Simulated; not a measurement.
# Er4Ru4, PBE +U: a self-consistent calculation at fixed positions

Program: an electronic-structure code (development build), plane waves with its own PAW datasets. The cell is a known structure type with other elements put in, then strained and with its atoms displaced. It was generated, and needn't be a real material.

## Input

Lengths are in Å, energies in eV and positions fractional. Keys for the starting density, mixing and convergence are left out.

```yaml
crystal:
  lattice:
    - [7.148784, -0.032618, -0.073547]
    - [-0.019225, 4.219744, 0.083235]
    - [-0.056922, 0.109296, 5.472096]
  atoms:
    - { symbol: Er, position: [0.179642, 0.254116, 0.128539], spin: 3.0 }
    - { symbol: Er, position: [0.325009, 0.749617, 0.633493], spin: 3.0 }
    - { symbol: Er, position: [0.686282, 0.249856, 0.37417], spin: 3.0 }
    - { symbol: Er, position: [0.807728, 0.746417, 0.866144], spin: 3.0 }
    - { symbol: Ru, position: [0.040531, 0.244279, 0.622724], spin: 2.0 }
    - { symbol: Ru, position: [0.467579, 0.763282, 0.112419], spin: 2.0 }
    - { symbol: Ru, position: [0.536383, 0.254543, 0.8795], spin: 2.0 }
    - { symbol: Ru, position: [0.9617, 0.740888, 0.397556], spin: 2.0 }
kpoints:
  mp_grid: { grid: [3, 4, 4], shift: [0.5, 0.5, 0.5] }
magnetization:
  spin_polarized: true
scf:
  occupations: { method: fermi_dirac, width: 0.0235 }
  lower_state_search: full
hamiltonian:
  pseudopotentials: { kind: paw }
  xc: pbe
  hubbard:
    projectors: atomic
    sites:
      - { species: Er, l: f, u: 4.01, j: 0.79 }
      - { species: Ru, l: d, u: 4.68, j: 0.91 }
basis:
  ecutwfc: 420
```

## Result

- Free energy: -71856.3545 eV per cell, -8982.0443 eV per atom (its zero depends on the PAW datasets)
- Energy extrapolated to zero smearing: -71856.3494 eV per cell
- Valence electrons: 152
- k-points at the start of the run: 24
- Spin: collinear
- Total spin moment of the cell: about 2.2 μB

Electrons near each atom are the smooth valence density's integral over a sphere (radii in Å: Er 1.40, Ru 1.40). The spheres may overlap, only waves up to 11 Å⁻¹ are summed, and the values aren't ionic charges. The spin moments are the program's own, from other spheres that don't overlap.

| Atom | Electrons | Spin moment, μB |
|---|---|---|
| Er 1 | 19.89 | -3.02 |
| Er 2 | 19.94 | 3.01 |
| Er 3 | 19.93 | 3.01 |
| Er 4 | 19.95 | -3.02 |
| Ru 5 | 15.42 | 0.56 |
| Ru 6 | 15.43 | 0.47 |
| Ru 7 | 15.46 | 0.40 |
| Ru 8 | 15.43 | 0.51 |

Long-wave Fourier components of the smooth valence density, as its integral over the cell times exp(-iG·r), in electrons:

| h k l | d, Å | Re | Im |
|---|---|---|---|
| 1 0 0 | 7.147 | -1.45 | 1.39 |
| 0 0 1 | 5.468 | -0.67 | 2.92 |
| 1 0 -1 | 4.386 | -17.2 | 0.19 |
| 1 0 1 | 4.301 | -17.4 | -2.04 |
| 0 1 0 | 4.217 | -0.45 | -0.04 |
| 1 -1 0 | 3.646 | -0.02 | 1.75 |
| 1 1 0 | 3.619 | -2.25 | -2.63 |
| 2 0 0 | 3.574 | -2.47 | -1.07 |
| 0 1 1 | 3.405 | -16.6 | -0.55 |
| 0 1 -1 | 3.277 | 16.7 | -0.20 |
| 1 -1 -1 | 3.098 | 28.9 | -0.34 |
| 1 1 1 | 3.051 | -29.2 | -0.84 |
| 2 0 -1 | 3.020 | 19.1 | -2.59 |
| 1 1 -1 | 2.985 | -29.8 | -2.30 |

This state isn't known to be the ground state. An open f shell has many self-consistent states, and a run often ends in a higher one.
